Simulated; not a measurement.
# P3Mo2Ho2, PBE: a self-consistent calculation at fixed positions

Program: an electronic-structure code (development build), plane waves with its own PAW datasets. The cell is a known structure type with other elements put in, then strained and with its atoms displaced. It was generated, and needn't be a real material.

## Input

Lengths are in Å, energies in eV and positions fractional. Keys for the starting density, mixing and convergence are left out.

```yaml
crystal:
  lattice:
    - [0.007516, 3.685431, -0.002724]
    - [6.428912, -1.829567, -0.012468]
    - [2.321051, 0.009036, -5.851138]
  atoms:
    - { symbol: P, position: [0.764686, 0.497723, 0.72931] }
    - { symbol: P, position: [0.244711, 0.486195, 0.285] }
    - { symbol: P, position: [0.010366, 0.002099, 0.010813] }
    - { symbol: Mo, position: [0.132983, 0.282713, 0.682764] }
    - { symbol: Mo, position: [0.846397, 0.698112, 0.311031] }
    - { symbol: Ho, position: [0.374666, 0.800929, 0.834464] }
    - { symbol: Ho, position: [0.598961, 0.214486, 0.164382] }
kpoints:
  mp_grid: { grid: [5, 3, 3], shift: [0.5, 0.0, 0.0] }
magnetization:
  spin_polarized: false
scf:
  occupations: { method: fermi_dirac }
  lower_state_search: "off"
hamiltonian:
  pseudopotentials: { kind: paw }
  xc: pbe
basis:
  ecutwfc: 420
```

## Result

- Free energy: -34817.6698 eV per cell, -4973.9528 eV per atom (its zero depends on the PAW datasets)
- Energy extrapolated to zero smearing: -34816.9957 eV per cell
- Valence electrons: 85
- k-points at the start of the run: 23
- Spin: not polarised

Electrons near each atom are the smooth valence density's integral over a sphere (radii in Å: P 1.39, Mo 1.40, Ho 1.40). The spheres may overlap, only waves up to 11 Å⁻¹ are summed, and the values aren't ionic charges.

| Atom | Electrons |
|---|---|
| P 1 | 4.96 |
| P 2 | 5.11 |
| P 3 | 5.50 |
| Mo 4 | 12.98 |
| Mo 5 | 13.00 |
| Ho 6 | 19.02 |
| Ho 7 | 19.08 |

Long-wave Fourier components of the smooth valence density, as its integral over the cell times exp(-iG·r), in electrons:

| h k l | d, Å | Re | Im |
|---|---|---|---|
| 0 1 0 | 5.974 | -0.27 | -1.31 |
| 0 0 1 | 5.846 | 12.0 | -0.33 |
| 0 1 1 | 5.267 | 2.49 | 2.61 |
| 0 1 -1 | 3.569 | 18.4 | -1.88 |
| 1 0 0 | 3.525 | -8.77 | -1.33 |
| 1 -1 0 | 3.518 | -11.6 | -3.34 |
| 0 2 1 | 3.180 | -25.2 | 1.83 |
| 1 0 1 | 3.178 | 10.5 | 1.11 |
| 1 -1 -1 | 3.169 | 8.03 | 0.24 |
| 0 1 2 | 3.122 | -29.5 | -0.12 |
| 0 2 0 | 2.987 | -30.8 | 0.99 |
| 0 0 2 | 2.923 | -24.6 | -0.44 |
| 1 0 -1 | 2.881 | -34.3 | -2.58 |
| 1 -1 1 | 2.881 | -33.2 | -4.23 |

This state isn't known to be the ground state.
